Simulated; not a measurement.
# Ag2Br2, a composed functional: a self-consistent calculation at fixed positions

Program: an electronic-structure code (development build), plane waves with its own PAW datasets. The cell is strained, with displaced atoms. It was generated, and needn't be a real material.

## Input

Lengths are in Å, energies in eV and positions fractional. Keys for the starting density, mixing and convergence are left out.

```yaml
crystal:
  lattice:
    - [-2.941665, 0.011315, 2.926288]
    - [2.937917, -0.004111, 2.92254]
    - [-0.015425, 5.8515, 0.007204]
  atoms:
    - { symbol: Ag, position: [0.987949, 0.003994, 0.004] }
    - { symbol: Ag, position: [0.494622, 0.507819, 0.503396] }
    - { symbol: Br, position: [0.989013, 0.016826, 0.502083] }
    - { symbol: Br, position: [0.50917, 0.499488, 0.002517] }
kpoints:
  mp_grid: { grid: [3, 3, 2], shift: [0, 0, 0] }
magnetization:
  spin_polarized: false
scf:
  occupations: { method: fermi_dirac }
hamiltonian:
  pseudopotentials: { kind: paw }
  xc: { exchange: pbe, correlation: pbe, exx: { coeff: 0.098 } }
basis:
  ecutwfc: 420
```

## Result

The hybrid ran on the mesh above. Its free energy and density were then corrected to a 4×4×3 mesh, by adding the change that a PBE run showed between the two meshes.

- Free energy: -20752.3348 eV per cell, -5188.0837 eV per atom (its zero depends on the PAW datasets)
- Valence electrons: 52
- k-points at the start of the run: 10
- Spin: not polarised

Electrons near each atom are the smooth valence density's integral over a sphere (radii in Å: Ag 1.40, Br 1.40). The spheres may overlap, only waves up to 11 Å⁻¹ are summed, and the values aren't ionic charges.

| Atom | Electrons |
|---|---|
| Ag 1 | 17.84 |
| Ag 2 | 17.84 |
| Br 3 | 6.06 |
| Br 4 | 6.06 |

Long-wave Fourier components of the smooth valence density, as its integral over the cell times exp(-iG·r), in electrons:

| h k l | d, Å | Re | Im |
|---|---|---|---|
| 0 0 1 | 5.851 | 0.00 | -0.08 |
| 1 0 0 | 4.149 | -0.04 | 1.20 |
| 0 1 0 | 4.144 | -0.01 | -0.12 |
| 1 0 1 | 3.393 | 20.4 | 0.93 |
| 0 1 -1 | 3.385 | 20.4 | -0.12 |
| 0 1 1 | 3.379 | 20.4 | -1.19 |
| 1 0 -1 | 3.376 | 20.3 | 1.99 |
| 1 -1 0 | 2.940 | 30.3 | 2.60 |
| 0 0 2 | 2.926 | 30.3 | -1.31 |
| 1 1 0 | 2.924 | 30.3 | 0.20 |
| 1 -1 1 | 2.632 | 0.01 | -0.34 |
| 1 -1 -1 | 2.621 | 0.01 | -0.23 |
| 1 1 1 | 2.619 | 0.00 | 0.67 |
| 1 1 -1 | 2.613 | -0.03 | 0.76 |

This state isn't known to be the ground state.
